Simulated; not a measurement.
# CrLi, PBE: a self-consistent calculation at fixed positions

Program: an electronic-structure code (development build), plane waves with its own PAW datasets. The system is an isolated atom, molecule or cluster in a periodic box.

## Input

Lengths are in Å, energies in eV and positions fractional. Keys for the starting density, mixing and convergence are left out.

```yaml
crystal:
  lattice:
    - [10.506693, 0.0, 0.0]
    - [0.0, 6.540715, 0.0]
    - [0.0, 0.0, 9.428478]
  atoms:
    - { symbol: Cr, position: [0.583341, 0.557392, 0.062007] }
    - { symbol: Li, position: [0.882666, 0.425662, 0.253327] }
kpoints:
  mp_grid: { grid: [1, 1, 1], shift: [0.0, 0.0, 0.0] }
magnetization:
  spin_polarized: false
scf:
  occupations: { method: fermi_dirac }
  lower_state_search: "off"
hamiltonian:
  pseudopotentials: { kind: paw }
  xc: pbe
basis:
  ecutwfc: 420
```

## Result

- Free energy: -3573.5273 eV per cell, -1786.7637 eV per atom (its zero depends on the PAW datasets)
- Energy extrapolated to zero smearing: -3573.1588 eV per cell
- Valence electrons: 17
- k-points at the start of the run: 1
- Spin: not polarised

Electrons near each atom are the smooth valence density's integral over a sphere (radii in Å: Cr 1.40, Li 1.40). The spheres may overlap, only waves up to 11 Å⁻¹ are summed, and the values aren't ionic charges.

| Atom | Electrons |
|---|---|
| Cr 1 | 12.61 |
| Li 2 | 2.15 |

Long-wave Fourier components of the smooth valence density, as its integral over the cell times exp(-iG·r), in electrons:

| h k l | d, Å | Re | Im |
|---|---|---|---|
| 1 0 0 | 10.507 | -9.87 | 8.66 |
| 0 0 1 | 9.428 | 12.4 | -7.66 |
| 1 0 1 | 7.017 | -6.07 | 8.57 |
| 1 0 -1 | 7.017 | -14.4 | 3.45 |
| 0 1 0 | 6.541 | -13.8 | 3.42 |
| 1 1 0 | 5.553 | 6.87 | -11.4 |
| 1 -1 0 | 5.553 | 9.86 | -2.74 |
| 0 1 1 | 5.374 | -9.71 | 10.2 |
| 0 1 -1 | 5.374 | -11.0 | -2.37 |
| 2 0 0 | 5.253 | 5.94 | -8.27 |
| 1 1 1 | 4.785 | 1.36 | -10.4 |
| 1 1 -1 | 4.785 | 12.2 | -6.22 |
| 1 -1 1 | 4.785 | 9.16 | -4.21 |
| 1 -1 -1 | 4.785 | 11.9 | 0.56 |

This state isn't known to be the ground state.
